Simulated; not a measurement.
# PdHgCl6Cs2, PBE: a self-consistent calculation at fixed positions

Program: an electronic-structure code (development build), plane waves with its own PAW datasets. The cell is disordered. It was generated, and needn't be a real material.

## Input

Lengths are in Å, energies in eV and positions fractional. Keys for the starting density, mixing and convergence are left out.

```yaml
crystal:
  lattice:
    - [6.590006, 0.463314, -0.152973]
    - [-0.444209, 6.956626, 0.522718]
    - [0.188195, -1.054997, 6.730703]
  atoms:
    - { symbol: Pd, position: [0.434889, 0.981288, 0.405589] }
    - { symbol: Hg, position: [0.095717, 0.998878, 0.10294] }
    - { symbol: Cl, position: [0.367056, 0.97003, 0.803795] }
    - { symbol: Cl, position: [0.131906, 0.686396, 0.830188] }
    - { symbol: Cs, position: [0.655831, 0.636777, 0.02854] }
    - { symbol: Cs, position: [0.90238, 0.317515, 0.509557] }
    - { symbol: Cl, position: [0.408796, 0.299134, 0.683888] }
    - { symbol: Cl, position: [0.682669, 0.135447, 0.04158] }
    - { symbol: Cl, position: [0.451587, 0.624123, 0.553017] }
    - { symbol: Cl, position: [0.372858, 0.345557, 0.297713] }
kpoints:
  mp_grid: { grid: [3, 3, 3], shift: [0.5, 0.5, 0.5] }
magnetization:
  spin_polarized: false
scf:
  occupations: { method: fermi_dirac }
  lower_state_search: "off"
hamiltonian:
  pseudopotentials: { kind: paw }
  xc: pbe
basis:
  ecutwfc: 420
```

## Result

- Free energy: -38608.8802 eV per cell, -3860.8880 eV per atom (its zero depends on the PAW datasets)
- Energy extrapolated to zero smearing: -38608.7913 eV per cell
- Valence electrons: 98
- k-points at the start of the run: 14
- Spin: not polarised

Electrons near each atom are the smooth valence density's integral over a sphere (radii in Å: Pd 1.40, Hg 1.40, Cl 1.28, Cs 1.40). The spheres may overlap, only waves up to 11 Å⁻¹ are summed, and the values aren't ionic charges.

| Atom | Electrons |
|---|---|
| Pd 1 | 16.90 |
| Hg 2 | 18.42 |
| Cl 3 | 6.11 |
| Cl 4 | 6.16 |
| Cs 5 | 6.69 |
| Cs 6 | 6.69 |
| Cl 7 | 6.13 |
| Cl 8 | 6.13 |
| Cl 9 | 6.13 |
| Cl 10 | 6.15 |

Long-wave Fourier components of the smooth valence density, as its integral over the cell times exp(-iG·r), in electrons:

| h k l | d, Å | Re | Im |
|---|---|---|---|
| 0 1 0 | 6.967 | 24.9 | -3.52 |
| 0 0 1 | 6.792 | 1.68 | -9.54 |
| 1 0 0 | 6.608 | -16.1 | -19.9 |
| 0 1 -1 | 5.076 | 14.2 | 22.5 |
| 1 1 0 | 4.804 | 4.23 | -14.2 |
| 1 -1 0 | 4.784 | -2.75 | -14.4 |
| 1 0 -1 | 4.750 | 21.0 | 5.65 |
| 1 0 1 | 4.723 | 20.2 | 2.98 |
| 0 1 1 | 4.676 | 3.48 | -8.96 |
| 1 1 -1 | 4.040 | 24.3 | 3.79 |
| 1 -1 1 | 4.011 | 14.1 | -17.1 |
| 1 -1 -1 | 3.819 | 18.8 | -1.42 |
| 1 1 1 | 3.815 | 9.06 | 2.53 |
| 0 2 0 | 3.483 | 18.7 | -1.17 |

This state isn't known to be the ground state.
